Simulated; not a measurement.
# BrSr2N, r2SCAN: a self-consistent calculation at fixed positions

Program: an electronic-structure code (development build), plane waves with its own PAW datasets. The cell is a known structure type with other elements put in, at an estimated volume. It was generated, and needn't be a real material.

## Input

Lengths are in Å, energies in eV and positions fractional. Keys for the starting density, mixing and convergence are left out.

```yaml
crystal:
  lattice:
    - [3.911306, 0.0, 0.0]
    - [-1.955653, 3.387295, 0.0]
    - [0.0, -2.258193, 7.505402]
  atoms:
    - { symbol: Br, position: [0.0, 0.0, 0.0] }
    - { symbol: Sr, position: [0.22397, 0.44794, 0.67191] }
    - { symbol: Sr, position: [0.77603, 0.55206, 0.32809] }
    - { symbol: "N", position: [0.5, 0.0, 0.5] }
kpoints:
  mp_grid: { grid: [5, 6, 3], shift: [0.0, 0.5, 0.5] }
magnetization:
  spin_polarized: false
scf:
  occupations: { method: fermi_dirac, width: 0.1408 }
  lower_state_search: "off"
hamiltonian:
  pseudopotentials: { kind: paw }
  xc: r2scan
basis:
  ecutwfc: 500
```

## Result

- Free energy: -10293.9263 eV per cell, -2573.4816 eV per atom (its zero depends on the PAW datasets)
- Energy extrapolated to zero smearing: -10293.9262 eV per cell
- Valence electrons: 32
- k-points at the start of the run: 45
- Spin: not polarised

Electrons near each atom are the smooth valence density's integral over a sphere (radii in Å: Br 1.40, Sr 1.40, N 1.02). The spheres may overlap, only waves up to 11 Å⁻¹ are summed, and the values aren't ionic charges.

| Atom | Electrons |
|---|---|
| Br 1 | 6.14 |
| Sr 2 | 8.12 |
| Sr 3 | 8.12 |
| N 4 | 4.74 |

Long-wave Fourier components of the smooth valence density, as its integral over the cell times exp(-iG·r), in electrons:

| h k l | d, Å | Re | Im |
|---|---|---|---|
| 0 0 1 | 7.505 | -6.86 | 0.00 |
| 0 0 2 | 3.753 | 1.91 | 0.00 |
| 1 0 0 | 3.350 | 1.19 | 0.00 |
| 1 -1 0 | 3.350 | 1.19 | 0.00 |
| 0 1 -1 | 3.350 | 1.19 | 0.00 |
| 1 0 -1 | 3.244 | -2.47 | 0.00 |
| 1 -1 1 | 3.244 | -2.47 | 0.00 |
| 0 1 0 | 3.244 | -2.47 | 0.00 |
| 1 0 1 | 2.902 | 13.4 | 0.00 |
| 1 -1 -1 | 2.902 | 13.4 | 0.00 |
| 0 1 -2 | 2.902 | 13.4 | 0.00 |
| 1 0 -2 | 2.707 | 5.09 | 0.00 |
| 1 -1 2 | 2.707 | 5.09 | 0.00 |
| 0 1 1 | 2.707 | 5.09 | 0.00 |

This state isn't known to be the ground state.
